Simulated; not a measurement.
# Ti2N2Br2, revPBE0: a self-consistent calculation at fixed positions

Program: an electronic-structure code (development build), plane waves with its own PAW datasets. The cell is strained, with displaced atoms. It was generated, and needn't be a real material.

## Input

Lengths are in Å, energies in eV and positions fractional. Keys for the starting density, mixing and convergence are left out.

```yaml
crystal:
  lattice:
    - [3.83943, 0.003051, 0.000542]
    - [0.002602, 3.27033, 0.002707]
    - [0.00115, 0.006736, 8.153935]
  atoms:
    - { symbol: Ti, position: [0.978513, 0.512222, 0.078385], spin: 1.0 }
    - { symbol: Ti, position: [0.513567, 0.983096, 0.916966], spin: 1.0 }
    - { symbol: "N", position: [0.98549, 0.989686, 0.936762] }
    - { symbol: "N", position: [0.496375, 0.489353, 0.029401] }
    - { symbol: Br, position: [0.985776, 0.997177, 0.316941] }
    - { symbol: Br, position: [0.526179, 0.527204, 0.663122] }
kpoints:
  mp_grid: { grid: [3, 3, 1], shift: [0, 0, 0] }
magnetization:
  spin_polarized: true
scf:
  occupations: { method: cold, width: 0.0223 }
hamiltonian:
  pseudopotentials: { kind: paw }
  xc: revpbe0
basis:
  ecutwfc: 420
```

## Result

The hybrid ran on the mesh above. Its free energy and density were then corrected to a 5×6×3 mesh, by adding the change that a revPBE run showed between the two meshes.

- Free energy: -11357.3587 eV per cell, -1892.8931 eV per atom (its zero depends on the PAW datasets)
- Valence electrons: 48
- k-points at the start of the run: 5
- Spin: collinear, with every site's spin moment under 0.01 μB

Electrons near each atom are the smooth valence density's integral over a sphere (radii in Å: Ti 1.40, N 1.02, Br 1.40). The spheres may overlap, only waves up to 11 Å⁻¹ are summed, and the values aren't ionic charges.

| Atom | Electrons |
|---|---|
| Ti 1 | 11.78 |
| Ti 2 | 12.23 |
| N 3 | 5.16 |
| N 4 | 5.26 |
| Br 5 | 6.18 |
| Br 6 | 6.15 |

Long-wave Fourier components of the smooth valence density, as the integral over the cell of the density times exp(-iG·r), in electrons:

| h k l | d, Å | Re | Im |
|---|---|---|---|
| 0 0 1 | 8.154 | 22.4 | 0.96 |
| 0 0 2 | 4.077 | 11.0 | 1.05 |
| 1 0 0 | 3.839 | -0.06 | 3.21 |
| 1 0 1 | 3.474 | -0.01 | -10.4 |
| 1 0 -1 | 3.473 | 0.41 | 13.2 |
| 0 1 0 | 3.270 | 0.02 | 2.06 |
| 0 1 1 | 3.037 | -0.66 | 4.64 |
| 0 1 -1 | 3.034 | 0.64 | -2.89 |
| 1 0 2 | 2.796 | -0.81 | -3.38 |
| 1 0 -2 | 2.795 | -1.20 | 4.63 |
| 0 0 3 | 2.718 | 9.29 | 2.24 |
| 0 1 2 | 2.553 | -1.57 | 17.4 |
| 0 1 -2 | 2.549 | -1.31 | -16.5 |
| 1 1 0 | 2.492 | -2.71 | -0.16 |

This state isn't known to be the ground state. A hybrid can settle in a wrong state on a partly filled d or f shell, so these values are doubtful.
